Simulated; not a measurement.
# FeAgK2F6, r2SCAN: a self-consistent calculation at fixed positions

Program: an electronic-structure code (development build), plane waves with its own PAW datasets. The cell is a known structure type with other elements put in, at an estimated volume. It was generated, and needn't be a real material.

## Input

Lengths are in Å, energies in eV and positions fractional. Keys for the starting density, mixing and convergence are left out.

```yaml
crystal:
  lattice:
    - [0.0, 4.24621874, 4.24621874]
    - [4.24621874, 0.0, 4.24621874]
    - [4.24621874, 4.24621874, 0.0]
  atoms:
    - { symbol: Fe, position: [0.0, 0.0, 0.0], spin: 4.0 }
    - { symbol: Ag, position: [0.5, 0.5, 0.5] }
    - { symbol: K, position: [0.25, 0.25, 0.25] }
    - { symbol: K, position: [0.75, 0.75, 0.75] }
    - { symbol: F, position: [0.774361749, 0.225638251, 0.225638251] }
    - { symbol: F, position: [0.225638251, 0.774361749, 0.774361749] }
    - { symbol: F, position: [0.225638251, 0.774361749, 0.225638251] }
    - { symbol: F, position: [0.774361749, 0.225638251, 0.774361749] }
    - { symbol: F, position: [0.225638251, 0.225638251, 0.774361749] }
    - { symbol: F, position: [0.774361749, 0.774361749, 0.225638251] }
kpoints:
  mp_grid: { grid: [4, 4, 4], shift: [0.0, 0.0, 0.0] }
magnetization:
  spin_polarized: true
scf:
  occupations: { method: fermi_dirac }
hamiltonian:
  pseudopotentials: { kind: paw }
  xc: r2scan
basis:
  ecutwfc: 500
```

## Result

- Free energy: -20041.3239 eV per cell, -2004.1324 eV per atom (its zero depends on the PAW datasets)
- Energy extrapolated to zero smearing: -20041.3228 eV per cell
- Valence electrons: 95
- k-points at the start of the run: 8
- Spin: collinear
- Total spin moment of the cell: about 5.0 μB

Electrons near each atom are the smooth valence density's integral over a sphere (radii in Å: Fe 1.40, Ag 1.40, K 1.40, F 0.96). The spheres may overlap, only waves up to 11 Å⁻¹ are summed, and the values aren't ionic charges. The spin moments are the program's own, from other spheres that don't overlap.

| Atom | Electrons | Spin moment, μB |
|---|---|---|
| Fe 1 | 16.22 | 3.97 |
| Ag 2 | 17.93 | 0.05 |
| K 3 | 7.80 | 0.00 |
| K 4 | 7.80 | 0.00 |
| F 5 | 6.75 | 0.10 |
| F 6 | 6.75 | 0.10 |
| F 7 | 6.75 | 0.10 |
| F 8 | 6.75 | 0.10 |
| F 9 | 6.75 | 0.10 |
| F 10 | 6.75 | 0.10 |

Long-wave Fourier components of the smooth valence density, as its integral over the cell times exp(-iG·r), in electrons:

| h k l | d, Å | Re | Im |
|---|---|---|---|
| 0 0 1 | 4.903 | 3.36 | 0.00 |
| 0 1 0 | 4.903 | 3.36 | 0.00 |
| 1 0 0 | 4.903 | 3.36 | 0.00 |
| 1 1 1 | 4.903 | 3.36 | 0.00 |
| 0 1 1 | 4.246 | 28.5 | 0.00 |
| 1 0 1 | 4.246 | 28.5 | 0.00 |
| 1 1 0 | 4.246 | 28.5 | 0.00 |
| 0 1 -1 | 3.002 | 23.9 | 0.00 |
| 1 0 -1 | 3.002 | 23.9 | 0.00 |
| 1 1 2 | 3.002 | 23.9 | 0.00 |
| 1 2 1 | 3.002 | 23.9 | 0.00 |
| 1 -1 0 | 3.002 | 23.9 | 0.00 |
| 2 1 1 | 3.002 | 23.9 | 0.00 |
| 0 1 2 | 2.561 | -2.52 | 0.00 |

This state isn't known to be the ground state.
